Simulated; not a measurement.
# K4Pb2Cd2Hg, PBE: a self-consistent calculation at fixed positions

Program: an electronic-structure code (development build), plane waves with its own PAW datasets. The cell is a crystal's, with a point defect. It was generated, and needn't be a real material.

## Input

Lengths are in Å, energies in eV and positions fractional. Keys for the starting density, mixing and convergence are left out.

```yaml
crystal:
  lattice:
    - [-6.904546, 0.324829, 0.087816]
    - [0.141852, -4.479525, 5.582264]
    - [-0.290817, 4.379422, 5.503661]
  atoms:
    - { symbol: K, position: [0.764158, 0.310033, 0.013731] }
    - { symbol: K, position: [0.25211, 0.012902, 0.322028] }
    - { symbol: K, position: [0.747979, 0.95272, 0.687587] }
    - { symbol: K, position: [0.240244, 0.688403, 0.949784] }
    - { symbol: Pb, position: [0.747398, 0.767798, 0.229369] }
    - { symbol: Pb, position: [0.243514, 0.226934, 0.762682] }
    - { symbol: Cd, position: [0.008515, 0.495185, 0.491672] }
    - { symbol: Cd, position: [0.498771, 0.492741, 0.487536] }
    - { symbol: Hg, position: [0.015005, 0.038198, 0.003721] }
kpoints:
  mp_grid: { grid: [3, 3, 3], shift: [0.0, 0.0, 0.5] }
magnetization:
  spin_polarized: false
scf:
  occupations: { method: fermi_dirac, width: 0.0979 }
  lower_state_search: "off"
hamiltonian:
  pseudopotentials: { kind: paw }
  xc: pbe
basis:
  ecutwfc: 420
```

## Result

- Free energy: -60284.8409 eV per cell, -6698.3157 eV per atom (its zero depends on the PAW datasets)
- Energy extrapolated to zero smearing: -60284.7968 eV per cell
- Valence electrons: 124
- k-points at the start of the run: 14
- Spin: not polarised

Electrons near each atom are the smooth valence density's integral over a sphere (radii in Å: K 1.40, Pb 1.40, Cd 1.40, Hg 1.40). The spheres may overlap, only waves up to 11 Å⁻¹ are summed, and the values aren't ionic charges.

| Atom | Electrons |
|---|---|
| K 1 | 7.90 |
| K 2 | 7.86 |
| K 3 | 7.84 |
| K 4 | 7.84 |
| Pb 5 | 12.11 |
| Pb 6 | 12.31 |
| Cd 7 | 18.63 |
| Cd 8 | 18.71 |
| Hg 9 | 18.98 |

Long-wave Fourier components of the smooth valence density, as its integral over the cell times exp(-iG·r), in electrons:

| h k l | d, Å | Re | Im |
|---|---|---|---|
| 0 1 0 | 6.972 | -6.61 | -4.06 |
| 1 0 0 | 6.878 | 19.3 | -2.83 |
| 0 0 1 | 6.839 | -7.25 | -0.89 |
| 0 1 1 | 5.541 | 58.4 | -1.50 |
| 1 0 1 | 5.088 | 29.8 | 1.47 |
| 1 -1 0 | 5.047 | 27.7 | 3.46 |
| 1 1 0 | 4.759 | 3.74 | -5.43 |
| 1 0 -1 | 4.642 | 5.90 | -0.05 |
| 0 1 -1 | 4.414 | 22.8 | -4.31 |
| 1 1 1 | 4.374 | 15.4 | -6.91 |
| 1 -1 -1 | 4.258 | 14.6 | 2.98 |
| 1 -1 1 | 3.888 | -4.78 | 1.34 |
| 1 1 -1 | 3.562 | 31.4 | -4.97 |
| 0 2 0 | 3.486 | 27.2 | -2.60 |

This state isn't known to be the ground state.
